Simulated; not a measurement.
# Ga5Sb3, a composed functional: a self-consistent calculation at fixed positions

Program: an electronic-structure code (development build), plane waves with its own PAW datasets. The cell is a crystal's, with a point defect. It was generated, and needn't be a real material.

## Input

Lengths are in Å, energies in eV and positions fractional. Keys for the starting density, mixing and convergence are left out.

```yaml
crystal:
  lattice:
    - [-2.867123, 3.032278, 6.000733]
    - [3.09655, -3.032045, 6.115329]
    - [2.953959, 3.004284, 0.057415]
  atoms:
    - { symbol: Ga, position: [0.02573, 0.009582, 0.00989] }
    - { symbol: Ga, position: [0.014162, 0.516472, 0.488894] }
    - { symbol: Ga, position: [0.4842, 0.000615, 0.472893] }
    - { symbol: Ga, position: [0.500076, 0.513278, 0.998372] }
    - { symbol: Sb, position: [0.122762, 0.134332, 0.506115] }
    - { symbol: Sb, position: [0.123993, 0.614122, 0.041916] }
    - { symbol: Sb, position: [0.641002, 0.10235, 0.975848] }
    - { symbol: Ga, position: [0.622172, 0.641033, 0.475243] }
kpoints:
  mp_grid: { grid: [3, 3, 4], shift: [0.5, 0.5, 0.5] }
magnetization:
  spin_polarized: false
scf:
  occupations: { method: fermi_dirac }
  lower_state_search: "off"
hamiltonian:
  pseudopotentials: { kind: paw }
  xc: { exchange: r2scan, correlation: pbe }
basis:
  ecutwfc: 500
```

## Result

- Free energy: -38443.7315 eV per cell, -4805.4664 eV per atom (its zero depends on the PAW datasets)
- Energy extrapolated to zero smearing: -38443.6949 eV per cell
- Valence electrons: 110
- k-points at the start of the run: 18
- Spin: not polarised

Electrons near each atom are the smooth valence density's integral over a sphere (radii in Å: Ga 1.40, Sb 1.40). The spheres may overlap, only waves up to 11 Å⁻¹ are summed, and the values aren't ionic charges.

| Atom | Electrons |
|---|---|
| Ga 1 | 12.15 |
| Ga 2 | 12.30 |
| Ga 3 | 12.19 |
| Ga 4 | 11.95 |
| Sb 5 | 13.37 |
| Sb 6 | 13.36 |
| Sb 7 | 13.16 |
| Ga 8 | 11.95 |

Long-wave Fourier components of the smooth valence density, as its integral over the cell times exp(-iG·r), in electrons:

| h k l | d, Å | Re | Im |
|---|---|---|---|
| 0 1 0 | 7.049 | 1.99 | 1.54 |
| 1 0 0 | 6.871 | 1.75 | -4.09 |
| 1 1 0 | 6.055 | -3.11 | -1.19 |
| 1 -1 0 | 4.251 | -0.43 | 3.99 |
| 0 0 1 | 4.212 | 0.29 | -5.49 |
| 1 2 0 | 3.685 | -0.72 | -5.55 |
| 1 0 1 | 3.639 | -1.92 | 0.25 |
| 0 1 1 | 3.618 | 4.32 | 2.44 |
| 0 1 -1 | 3.613 | -4.02 | -3.05 |
| 2 1 0 | 3.608 | -1.40 | 2.33 |
| 1 0 -1 | 3.544 | 2.20 | 2.55 |
| 0 2 0 | 3.524 | 39.9 | -44.0 |
| 1 1 1 | 3.503 | 38.5 | 37.3 |
| 2 0 0 | 3.435 | 36.8 | -42.0 |

This state isn't known to be the ground state.
